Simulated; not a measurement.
# ClSnRh, RPBE: a self-consistent calculation at fixed positions

Program: an electronic-structure code (development build), plane waves with its own PAW datasets. The cell is a known structure type with other elements put in, then strained and with its atoms displaced. It was generated, and needn't be a real material.

## Input

Lengths are in Å, energies in eV and positions fractional. Keys for the starting density, mixing and convergence are left out.

```yaml
crystal:
  lattice:
    - [0.136399, 3.131202, 3.100735]
    - [2.969407, 0.052521, 3.184612]
    - [3.055413, 3.301085, -0.033485]
  atoms:
    - { symbol: Cl, position: [0.263855, 0.272578, 0.220501] }
    - { symbol: Sn, position: [0.994518, 0.995264, 0.989431] }
    - { symbol: Rh, position: [0.483926, 0.520136, 0.492447] }
kpoints:
  mp_grid: { grid: [5, 5, 5], shift: [0.5, 0.0, 0.5] }
magnetization:
  spin_polarized: false
scf:
  occupations: { method: fermi_dirac, width: 0.0116 }
  lower_state_search: "off"
hamiltonian:
  pseudopotentials: { kind: paw }
  xc: rpbe
basis:
  ecutwfc: 420
```

## Result

- Free energy: -13524.2078 eV per cell, -4508.0693 eV per atom (its zero depends on the PAW datasets)
- Energy extrapolated to zero smearing: -13524.2077 eV per cell
- Valence electrons: 38
- k-points at the start of the run: 63
- Spin: not polarised

Electrons near each atom are the smooth valence density's integral over a sphere (radii in Å: Cl 1.28, Sn 1.40, Rh 1.40). The spheres may overlap, only waves up to 11 Å⁻¹ are summed, and the values aren't ionic charges.

| Atom | Electrons |
|---|---|
| Cl 1 | 6.37 |
| Sn 2 | 12.19 |
| Rh 3 | 16.11 |

Long-wave Fourier components of the smooth valence density, as its integral over the cell times exp(-iG·r), in electrons:

| h k l | d, Å | Re | Im |
|---|---|---|---|
| 0 0 1 | 3.678 | -2.24 | -4.17 |
| 1 1 1 | 3.634 | -2.89 | 5.19 |
| 0 1 0 | 3.541 | -3.46 | -2.28 |
| 1 0 0 | 3.420 | -3.21 | -4.89 |
| 1 0 1 | 3.182 | 15.9 | 2.16 |
| 1 1 0 | 3.157 | 16.1 | 1.08 |
| 0 1 1 | 2.938 | 15.1 | -0.24 |
| 0 1 -1 | 2.285 | 16.2 | -2.34 |
| 1 1 2 | 2.242 | 15.8 | 2.01 |
| 2 1 1 | 2.200 | 15.4 | 1.64 |
| 1 2 1 | 2.171 | 15.1 | -0.23 |
| 1 0 -1 | 2.131 | 14.7 | -0.28 |
| 1 -1 0 | 2.084 | 14.1 | 1.72 |
| 1 0 2 | 1.962 | -1.73 | 0.86 |

This state isn't known to be the ground state.
